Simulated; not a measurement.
# LiAl2As6Cl, ωPBEh: a self-consistent calculation at fixed positions

Program: an electronic-structure code (development build), plane waves with its own PAW datasets. The cell is a known structure type with other elements put in, at an estimated volume. It was generated, and needn't be a real material.

## Input

Lengths are in Å, energies in eV and positions fractional. Keys for the starting density, mixing and convergence are left out.

```yaml
crystal:
  lattice:
    - [6.261492, 0.0, 0.0]
    - [-3.130746, 5.422616, 0.0]
    - [0.0, 0.0, 8.786529]
  atoms:
    - { symbol: Li, position: [0.0, 0.0, 0.0] }
    - { symbol: Al, position: [0.3333, 0.6667, 0.0] }
    - { symbol: Al, position: [0.6667, 0.3333, 0.0] }
    - { symbol: As, position: [0.0, 0.63615, 0.1334] }
    - { symbol: As, position: [0.36385, 0.36385, 0.1334] }
    - { symbol: As, position: [0.63615, 0.0, 0.1334] }
    - { symbol: As, position: [0.36385, 0.0, 0.8666] }
    - { symbol: As, position: [0.63615, 0.63615, 0.8666] }
    - { symbol: As, position: [0.0, 0.36385, 0.8666] }
    - { symbol: Cl, position: [0.0, 0.0, 0.5] }
kpoints:
  mp_grid: { grid: [2, 2, 1], shift: [0, 0, 0] }
magnetization:
  spin_polarized: false
scf:
  occupations: { method: cold, width: 0.1984 }
hamiltonian:
  pseudopotentials: { kind: paw }
  xc: wpbeh
basis:
  ecutwfc: 420
```

## Result

The hybrid ran on the mesh above. Its free energy and density were then corrected to a 4×4×2 mesh, by adding the change that a PBE run showed between the two meshes.

- Free energy: -31498.7476 eV per cell, -3149.8748 eV per atom (its zero depends on the PAW datasets)
- Valence electrons: 106
- k-points at the start of the run: 3
- Spin: not polarised

Electrons near each atom are the smooth valence density's integral over a sphere (radii in Å: Li 1.40, Al 1.40, As 1.40, Cl 1.28). The spheres may overlap, only waves up to 11 Å⁻¹ are summed, and the values aren't ionic charges.

| Atom | Electrons |
|---|---|
| Li 1 | 3.10 |
| Al 2 | 3.15 |
| Al 3 | 3.15 |
| As 4 | 13.98 |
| As 5 | 13.98 |
| As 6 | 13.98 |
| As 7 | 13.98 |
| As 8 | 13.98 |
| As 9 | 13.98 |
| Cl 10 | 6.09 |

Long-wave Fourier components of the smooth valence density, as its integral over the cell times exp(-iG·r), in electrons:

| h k l | d, Å | Re | Im |
|---|---|---|---|
| 0 0 1 | 8.787 | 57.7 | 0.00 |
| 1 0 0 | 5.423 | -1.60 | 0.00 |
| 0 1 0 | 5.423 | -1.60 | 0.00 |
| 1 -1 0 | 5.423 | -1.60 | 0.00 |
| 1 0 1 | 4.615 | -9.82 | 0.00 |
| 1 0 -1 | 4.615 | -9.82 | 0.00 |
| 0 1 1 | 4.615 | -9.82 | 0.00 |
| 0 1 -1 | 4.615 | -9.82 | 0.00 |
| 1 -1 1 | 4.615 | -9.82 | 0.00 |
| 1 -1 -1 | 4.615 | -9.82 | 0.00 |
| 0 0 2 | 4.393 | 3.33 | 0.00 |
| 0 1 2 | 3.414 | 6.06 | 0.00 |
| 0 1 -2 | 3.414 | 6.06 | 0.00 |
| 1 0 2 | 3.414 | 6.06 | 0.00 |

This state isn't known to be the ground state.
